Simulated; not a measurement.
# F5NaMnCs2, a composed functional: a self-consistent calculation at fixed positions

Program: an electronic-structure code (development build), plane waves with its own PAW datasets. The cell is a crystal's, with a point defect. It was generated, and needn't be a real material.

## Input

Lengths are in Å, energies in eV and positions fractional. Keys for the starting density, mixing and convergence are left out.

```yaml
crystal:
  lattice:
    - [-0.001749, 4.405131, 4.503466]
    - [4.21147, 0.074375, 4.427343]
    - [4.368477, 4.486015, -0.082632]
  atoms:
    - { symbol: F, position: [0.813318, 0.182481, 0.235989] }
    - { symbol: F, position: [0.173217, 0.80042, 0.233205] }
    - { symbol: F, position: [0.260817, 0.733854, 0.818095] }
    - { symbol: F, position: [0.791661, 0.208654, 0.77306] }
    - { symbol: F, position: [0.197127, 0.216925, 0.813647] }
    - { symbol: Na, position: [0.490006, 0.493031, 0.508774] }
    - { symbol: Mn, position: [0.0082, 0.001697, 0.023887] }
    - { symbol: Cs, position: [0.270551, 0.250411, 0.241684] }
    - { symbol: Cs, position: [0.763765, 0.757692, 0.728438] }
kpoints:
  mp_grid: { grid: [4, 4, 4], shift: [0.0, 0.5, 0.5] }
magnetization:
  spin_polarized: false
scf:
  occupations: { method: methfessel_paxton, width: 0.2014 }
  lower_state_search: "off"
hamiltonian:
  pseudopotentials: { kind: paw }
  xc:
    exchange: { pbe: { weight: 1.0, kappa: 1.114, mu: 0.1477 } }
    correlation: { pbe: { weight: 1.0, beta: 0.0345 } }
total_charge: -2
basis:
  ecutwfc: 420
```

## Result

- Free energy: -20616.1648 eV per cell, -2290.6850 eV per atom (its zero depends on the PAW datasets)
- Energy extrapolated to zero smearing: -20616.1497 eV per cell
- Valence electrons: 79
- k-points at the start of the run: 32
- Spin: not polarised

Electrons near each atom are the smooth valence density's integral over a sphere (radii in Å: F 0.96, Na 1.40, Mn 1.40, Cs 1.40). The spheres may overlap, only waves up to 11 Å⁻¹ are summed, and the values aren't ionic charges.

| Atom | Electrons |
|---|---|
| F 1 | 6.84 |
| F 2 | 6.87 |
| F 3 | 6.72 |
| F 4 | 6.71 |
| F 5 | 6.77 |
| Na 6 | 8.35 |
| Mn 7 | 16.78 |
| Cs 8 | 6.80 |
| Cs 9 | 6.80 |

Long-wave Fourier components of the smooth valence density, as its integral over the cell times exp(-iG·r), in electrons:

| h k l | d, Å | Re | Im |
|---|---|---|---|
| 0 0 1 | 5.205 | 12.1 | 3.66 |
| 1 1 1 | 5.076 | 12.2 | -9.48 |
| 1 0 0 | 5.075 | 13.8 | -6.92 |
| 0 1 0 | 4.959 | 12.4 | -6.09 |
| 1 1 0 | 4.505 | 29.2 | -0.45 |
| 1 0 1 | 4.406 | 16.5 | -8.62 |
| 0 1 1 | 4.287 | 16.9 | -5.56 |
| 1 0 -1 | 3.163 | 20.2 | -1.19 |
| 0 1 -1 | 3.151 | 19.0 | 2.98 |
| 2 1 1 | 3.149 | 19.5 | -11.3 |
| 1 1 2 | 3.129 | 8.83 | -2.31 |
| 1 2 1 | 3.051 | 18.7 | -4.88 |
| 1 -1 0 | 3.019 | 10.9 | 3.72 |
| 1 1 -1 | 2.736 | 2.59 | 3.41 |

This state isn't known to be the ground state.
